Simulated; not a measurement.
# Pt2Se8, PBEsol: a self-consistent calculation at fixed positions

Program: an electronic-structure code (development build), plane waves with its own PAW datasets. The cell is a known structure type with other elements put in, then strained and with its atoms displaced. It was generated, and needn't be a real material.

## Input

Lengths are in Å, energies in eV and positions fractional. Keys for the starting density, mixing and convergence are left out.

```yaml
crystal:
  lattice:
    - [0.036202, 5.842191, 3.540757]
    - [0.00923, -5.923329, 3.672635]
    - [6.080665, 0.054499, -3.568557]
  atoms:
    - { symbol: Pt, position: [0.996506, 0.002514, 0.006653] }
    - { symbol: Pt, position: [0.74351, 0.250035, 0.486916] }
    - { symbol: Se, position: [0.281386, 0.010877, 0.325594] }
    - { symbol: Se, position: [0.677278, 0.961967, 0.679037] }
    - { symbol: Se, position: [0.716597, 0.934225, 0.187277] }
    - { symbol: Se, position: [0.749192, 0.55761, 0.82949] }
    - { symbol: Se, position: [0.76467, 0.488651, 0.324027] }
    - { symbol: Se, position: [0.170582, 0.437864, 0.692735] }
    - { symbol: Se, position: [0.177882, 0.409502, 0.160632] }
    - { symbol: Se, position: [0.251666, 0.013283, 0.83724] }
kpoints:
  mp_grid: { grid: [4, 3, 3], shift: [0.5, 0.5, 0.5] }
magnetization:
  spin_polarized: false
scf:
  occupations: { method: fermi_dirac }
  lower_state_search: "off"
hamiltonian:
  pseudopotentials: { kind: paw }
  xc: pbesol
basis:
  ecutwfc: 420
```

## Result

- Free energy: -68157.5958 eV per cell, -6815.7596 eV per atom (its zero depends on the PAW datasets)
- Energy extrapolated to zero smearing: -68157.4023 eV per cell
- Valence electrons: 164
- k-points at the start of the run: 18
- Spin: not polarised

Electrons near each atom are the smooth valence density's integral over a sphere (radii in Å: Pt 1.40, Se 1.40). The spheres may overlap, only waves up to 11 Å⁻¹ are summed, and the values aren't ionic charges.

| Atom | Electrons |
|---|---|
| Pt 1 | 17.31 |
| Pt 2 | 17.21 |
| Se 3 | 14.83 |
| Se 4 | 14.76 |
| Se 5 | 14.88 |
| Se 6 | 14.81 |
| Se 7 | 14.88 |
| Se 8 | 14.72 |
| Se 9 | 14.83 |
| Se 10 | 14.77 |

Long-wave Fourier components of the smooth valence density, as its integral over the cell times exp(-iG·r), in electrons:

| h k l | d, Å | Re | Im |
|---|---|---|---|
| 0 0 1 | 6.103 | 3.29 | -1.68 |
| 1 -1 0 | 5.882 | 1.90 | 0.43 |
| 0 1 0 | 5.554 | 17.8 | -17.5 |
| 0 1 -1 | 5.517 | 18.9 | 18.0 |
| 1 0 0 | 5.476 | 16.6 | 17.1 |
| 1 0 -1 | 5.419 | 15.4 | -16.5 |
| 1 -1 1 | 4.245 | 32.9 | 3.16 |
| 1 -1 -1 | 4.225 | 37.0 | 0.59 |
| 1 1 -1 | 3.606 | -0.56 | 2.78 |
| 0 1 1 | 3.417 | 5.86 | 11.1 |
| 1 0 1 | 3.403 | 17.5 | -15.2 |
| 0 1 -2 | 3.390 | 12.7 | -11.6 |
| 1 0 -2 | 3.362 | 12.0 | 12.9 |
| 1 -2 0 | 3.346 | 4.83 | -13.2 |

This state isn't known to be the ground state.
